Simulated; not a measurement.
# SeNa2, a composed functional: a self-consistent calculation at fixed positions

Program: an electronic-structure code (development build), plane waves with its own PAW datasets. The cell matches entry 1538738 of the Crystallography Open Database, at 1.041 times its volume per atom.

## Input

Lengths are in Å, energies in eV and positions fractional. Keys for the starting density, mixing and convergence are left out.

```yaml
crystal:
  lattice:
    - [0.0, 3.45757386, 3.45757386]
    - [3.45757386, 0.0, 3.45757386]
    - [3.45757386, 3.45757386, 0.0]
  atoms:
    - { symbol: Se, position: [0.0, 0.0, 0.0] }
    - { symbol: Na, position: [0.25, 0.25, 0.25] }
    - { symbol: Na, position: [0.75, 0.75, 0.75] }
kpoints:
  mp_grid: { grid: [5, 5, 5], shift: [0.0, 0.0, 0.0] }
magnetization:
  spin_polarized: false
scf:
  occupations: { method: fermi_dirac }
  lower_state_search: "off"
hamiltonian:
  pseudopotentials: { kind: paw }
  xc: { exchange: { rpbe: 0.71, pbe: 0.29 }, correlation: pbe }
basis:
  ecutwfc: 420
```

## Result

- Free energy: -8453.2324 eV per cell, -2817.7441 eV per atom (its zero depends on the PAW datasets)
- Energy extrapolated to zero smearing: -8453.2324 eV per cell
- Valence electrons: 34
- k-points at the start of the run: 10
- Spin: not polarised

Electrons near each atom are the smooth valence density's integral over a sphere (radii in Å: Se 1.40, Na 1.40). The spheres may overlap, only waves up to 11 Å⁻¹ are summed, and the values aren't ionic charges.

| Atom | Electrons |
|---|---|
| Se 1 | 15.03 |
| Na 2 | 8.25 |
| Na 3 | 8.25 |

Long-wave Fourier components of the smooth valence density, as its integral over the cell times exp(-iG·r), in electrons:

| h k l | d, Å | Re | Im |
|---|---|---|---|
| 1 1 1 | 3.993 | 12.9 | 0.00 |
| 0 0 1 | 3.993 | 12.9 | 0.00 |
| 0 1 0 | 3.993 | 12.9 | 0.00 |
| 1 0 0 | 3.993 | 12.9 | 0.00 |
| 0 1 1 | 3.458 | -2.08 | 0.00 |
| 1 0 1 | 3.458 | -2.08 | 0.00 |
| 1 1 0 | 3.458 | -2.08 | 0.00 |
| 1 2 1 | 2.445 | 21.4 | 0.00 |
| 2 1 1 | 2.445 | 21.4 | 0.00 |
| 0 1 -1 | 2.445 | 21.4 | 0.00 |
| 1 0 -1 | 2.445 | 21.4 | 0.00 |
| 1 1 2 | 2.445 | 21.4 | 0.00 |
| 1 -1 0 | 2.445 | 21.4 | 0.00 |
| 0 2 1 | 2.085 | 7.99 | 0.00 |

This state isn't known to be the ground state.
